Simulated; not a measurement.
# S6ZrAs, r2SCAN with spin-orbit coupling: a self-consistent calculation at fixed positions

Program: an electronic-structure code (development build), plane waves with its own PAW datasets. The cell is a known structure type with other elements put in, at an estimated volume. It was generated, and needn't be a real material.

## Input

Lengths are in Å, energies in eV and positions fractional. Keys for the starting density, mixing and convergence are left out.

```yaml
crystal:
  lattice:
    - [0.0, 4.915641, 4.915641]
    - [4.915641, 0.0, 4.915641]
    - [4.915641, 4.915641, 0.0]
  atoms:
    - { symbol: S, position: [0.24575, 0.75425, 0.24575] }
    - { symbol: S, position: [0.24575, 0.75425, 0.75425] }
    - { symbol: S, position: [0.75425, 0.24575, 0.75425] }
    - { symbol: S, position: [0.75425, 0.24575, 0.24575] }
    - { symbol: S, position: [0.24575, 0.24575, 0.75425] }
    - { symbol: S, position: [0.75425, 0.75425, 0.24575] }
    - { symbol: Zr, position: [0.0, 0.0, 0.0] }
    - { symbol: As, position: [0.5, 0.5, 0.5] }
kpoints:
  mp_grid: { grid: [3, 3, 3], shift: [0.0, 0.0, 0.0] }
magnetization:
  noncollinear: true
  spin_orbit: true
scf:
  occupations: { method: gaussian, width: 0.2685 }
hamiltonian:
  pseudopotentials: { kind: paw_fr }
  xc: r2scan
basis:
  ecutwfc: 500
```

## Result

- Free energy: -14482.7489 eV per cell, -1810.3436 eV per atom (its zero depends on the PAW datasets)
- Energy extrapolated to zero smearing: -14482.5398 eV per cell
- Valence electrons: 63
- k-points at the start of the run: 4
- Spin: spinor wavefunctions, with every site's spin moment under 0.01 μB

Electrons near each atom are the smooth valence density's integral over a sphere (radii in Å: S 1.32, Zr 1.40, As 1.40). The spheres may overlap, only waves up to 11 Å⁻¹ are summed, and the values aren't ionic charges.

| Atom | Electrons |
|---|---|
| S 1 | 5.16 |
| S 2 | 5.16 |
| S 3 | 5.16 |
| S 4 | 5.16 |
| S 5 | 5.16 |
| S 6 | 5.16 |
| Zr 7 | 10.36 |
| As 8 | 13.82 |

Long-wave Fourier components of the smooth valence density, as its integral over the cell times exp(-iG·r), in electrons:

| h k l | d, Å | Re | Im |
|---|---|---|---|
| 0 0 1 | 5.676 | -2.73 | 0.00 |
| 0 1 0 | 5.676 | -2.73 | 0.00 |
| 1 0 0 | 5.676 | -2.73 | 0.00 |
| 1 1 1 | 5.676 | -2.73 | 0.00 |
| 0 1 1 | 4.916 | 29.8 | 0.00 |
| 1 0 1 | 4.916 | 29.8 | 0.00 |
| 1 1 0 | 4.916 | 29.8 | 0.00 |
| 0 1 -1 | 3.476 | 11.2 | 0.00 |
| 1 0 -1 | 3.476 | 11.2 | 0.00 |
| 1 1 2 | 3.476 | 11.2 | 0.00 |
| 1 2 1 | 3.476 | 11.2 | 0.00 |
| 1 -1 0 | 3.476 | 11.2 | 0.00 |
| 2 1 1 | 3.476 | 11.2 | 0.00 |
| 0 1 2 | 2.964 | -4.22 | 0.00 |

A later search on this cell and these settings reached a state 22 meV per atom lower, so the state above isn't the ground state.
